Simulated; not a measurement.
# ScPd, PBE with spin-orbit coupling: a self-consistent calculation at fixed positions

Program: an electronic-structure code (development build), plane waves with its own PAW datasets. The cell is a known structure type with other elements put in, at an estimated volume. It was generated, and needn't be a real material.

## Input

Lengths are in Å, energies in eV and positions fractional. Keys for the starting density, mixing and convergence are left out.

```yaml
crystal:
  lattice:
    - [3.233178, 0.0, 0.0]
    - [0.0, 3.233178, 0.0]
    - [0.0, 0.0, 3.233178]
  atoms:
    - { symbol: Sc, position: [0.5, 0.5, 0.5] }
    - { symbol: Pd, position: [0.0, 0.0, 0.0] }
kpoints:
  mp_grid: { grid: [6, 6, 6], shift: [0.0, 0.0, 0.0] }
magnetization:
  noncollinear: true
  spin_orbit: true
scf:
  occupations: { method: fermi_dirac }
hamiltonian:
  pseudopotentials: { kind: paw_fr }
  xc: pbe
basis:
  ecutwfc: 420
```

## Result

- Free energy: -9112.5664 eV per cell, -4556.2832 eV per atom (its zero depends on the PAW datasets)
- Energy extrapolated to zero smearing: -9112.5528 eV per cell
- Valence electrons: 29
- k-points at the start of the run: 20
- Spin: spinor wavefunctions, with every site's spin moment under 0.01 μB

Electrons near each atom are the smooth valence density's integral over a sphere (radii in Å: Sc 1.40, Pd 1.40). The spheres may overlap, only waves up to 11 Å⁻¹ are summed, and the values aren't ionic charges.

| Atom | Electrons |
|---|---|
| Sc 1 | 9.68 |
| Pd 2 | 17.43 |

Long-wave Fourier components of the smooth valence density, as its integral over the cell times exp(-iG·r), in electrons:

| h k l | d, Å | Re | Im |
|---|---|---|---|
| 0 0 1 | 3.233 | 5.63 | 0.00 |
| 0 1 0 | 3.233 | 5.63 | 0.00 |
| 1 0 0 | 3.233 | 5.63 | 0.00 |
| 0 1 1 | 2.286 | 13.6 | 0.00 |
| 0 1 -1 | 2.286 | 13.6 | 0.00 |
| 1 0 1 | 2.286 | 13.6 | 0.00 |
| 1 0 -1 | 2.286 | 13.6 | 0.00 |
| 1 1 0 | 2.286 | 13.6 | 0.00 |
| 1 -1 0 | 2.286 | 13.6 | 0.00 |
| 1 1 1 | 1.867 | 2.83 | 0.00 |
| 1 1 -1 | 1.867 | 2.83 | 0.00 |
| 1 -1 1 | 1.867 | 2.83 | 0.00 |
| 1 -1 -1 | 1.867 | 2.83 | 0.00 |
| 0 0 2 | 1.617 | 7.81 | 0.00 |

This state isn't known to be the ground state.
